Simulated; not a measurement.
# Cd2Y, a composed functional: a self-consistent calculation at fixed positions

Program: an electronic-structure code (development build), plane waves with its own PAW datasets. The cell matches entry 2106144 of the Crystallography Open Database, at 1.016 times its volume per atom.

## Input

Lengths are in Å, energies in eV and positions fractional. Keys for the starting density, mixing and convergence are left out.

```yaml
crystal:
  lattice:
    - [4.90711, 0.0, 0.0]
    - [-2.453555, 4.249686, 0.0]
    - [0.0, 0.0, 3.519007]
  atoms:
    - { symbol: Cd, position: [0.3333, 0.6667, 0.4783] }
    - { symbol: Cd, position: [0.6667, 0.3333, 0.5217] }
    - { symbol: "Y", position: [0.0, 0.0, 0.0] }
kpoints:
  mp_grid: { grid: [4, 4, 5], shift: [0.0, 0.0, 0.0] }
magnetization:
  spin_polarized: false
scf:
  occupations: { method: fermi_dirac }
  lower_state_search: "off"
hamiltonian:
  pseudopotentials: { kind: paw }
  xc:
    exchange: { pbe: { weight: 1.0, kappa: 0.566, mu: 0.1152 } }
    correlation: { pbe: { weight: 1.0, beta: 0.0735 } }
basis:
  ecutwfc: 420
```

## Result

- Free energy: -20106.5662 eV per cell, -6702.1887 eV per atom (its zero depends on the PAW datasets)
- Energy extrapolated to zero smearing: -20106.5251 eV per cell
- Valence electrons: 51
- k-points at the start of the run: 27
- Spin: not polarised

Electrons near each atom are the smooth valence density's integral over a sphere (radii in Å: Cd 1.40, Y 1.40). The spheres may overlap, only waves up to 11 Å⁻¹ are summed, and the values aren't ionic charges.

| Atom | Electrons |
|---|---|
| Cd 1 | 18.83 |
| Cd 2 | 18.83 |
| Y 3 | 8.77 |

Long-wave Fourier components of the smooth valence density, as the integral over the cell of the density times exp(-iG·r), in electrons:

| h k l | d, Å | Re | Im |
|---|---|---|---|
| 0 1 0 | 4.250 | -8.97 | 0.00 |
| 1 0 0 | 4.250 | -8.97 | 0.00 |
| 1 -1 0 | 4.250 | -8.99 | 0.00 |
| 0 0 1 | 3.519 | -23.3 | 0.00 |
| 1 0 1 | 2.710 | 14.0 | 0.00 |
| 1 0 -1 | 2.710 | 19.8 | 0.00 |
| 0 1 1 | 2.710 | 19.8 | 0.00 |
| 0 1 -1 | 2.710 | 14.0 | 0.00 |
| 1 -1 1 | 2.710 | 19.8 | 0.00 |
| 1 -1 -1 | 2.710 | 14.0 | 0.00 |
| 1 1 0 | 2.454 | 26.8 | 0.00 |
| 1 -2 0 | 2.454 | 26.8 | 0.00 |
| 2 -1 0 | 2.454 | 26.8 | 0.00 |
| 0 2 0 | 2.125 | -6.60 | 0.00 |

This state isn't known to be the ground state.
